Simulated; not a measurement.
# BeAl3, PBE: a self-consistent calculation at fixed positions

Program: an electronic-structure code (development build), plane waves with its own PAW datasets. The cell is a known structure type with other elements put in, then strained and with its atoms displaced. It was generated, and needn't be a real material.

## Input

Lengths are in Å, energies in eV and positions fractional. Keys for the starting density, mixing and convergence are left out.

```yaml
crystal:
  lattice:
    - [-0.019299, 3.526589, -0.046237]
    - [3.518887, -0.019299, 0.00631]
    - [1.74278, 1.805044, -4.042959]
  atoms:
    - { symbol: Be, position: [0.591055, 0.493254, 0.999916] }
    - { symbol: Al, position: [0.928643, 0.032101, 0.059218] }
    - { symbol: Al, position: [0.669391, 0.222668, 0.549658] }
    - { symbol: Al, position: [0.243973, 0.761211, 0.482021] }
kpoints:
  mp_grid: { grid: [6, 6, 5], shift: [0.5, 0.5, 0.5] }
magnetization:
  spin_polarized: false
scf:
  occupations: { method: fermi_dirac, width: 0.0796 }
  lower_state_search: "off"
hamiltonian:
  pseudopotentials: { kind: paw }
  xc: pbe
basis:
  ecutwfc: 420
```

## Result

- Free energy: -1702.8096 eV per cell, -425.7024 eV per atom (its zero depends on the PAW datasets)
- Energy extrapolated to zero smearing: -1702.7968 eV per cell
- Valence electrons: 11
- k-points at the start of the run: 90
- Spin: not polarised

Electrons near each atom are the smooth valence density's integral over a sphere (radii in Å: Be 1.31, Al 1.40). The spheres may overlap, only waves up to 11 Å⁻¹ are summed, and the values aren't ionic charges.

| Atom | Electrons |
|---|---|
| Be 1 | 2.21 |
| Al 2 | 2.68 |
| Al 3 | 2.60 |
| Al 4 | 2.66 |

Long-wave Fourier components of the smooth valence density, as its integral over the cell times exp(-iG·r), in electrons:

| h k l | d, Å | Re | Im |
|---|---|---|---|
| 0 0 1 | 4.022 | -0.21 | -0.25 |
| 1 0 1 | 3.260 | 0.19 | 0.54 |
| 0 1 0 | 3.228 | 0.17 | -0.18 |
| 0 1 1 | 3.220 | -0.02 | -0.48 |
| 1 0 0 | 3.199 | -0.32 | 0.68 |
| 1 -1 0 | 2.504 | 0.03 | -0.18 |
| 1 1 1 | 2.477 | 0.17 | -0.27 |
| 1 0 2 | 2.161 | -0.20 | 0.12 |
| 1 -1 1 | 2.146 | -0.19 | -0.12 |
| 0 1 -1 | 2.136 | -0.16 | -0.01 |
| 0 1 2 | 2.129 | -0.13 | 0.04 |
| 1 1 2 | 2.124 | -0.17 | -0.03 |
| 1 0 -1 | 2.108 | -0.22 | -0.02 |
| 1 -1 -1 | 2.106 | -0.25 | -0.23 |

This state isn't known to be the ground state.
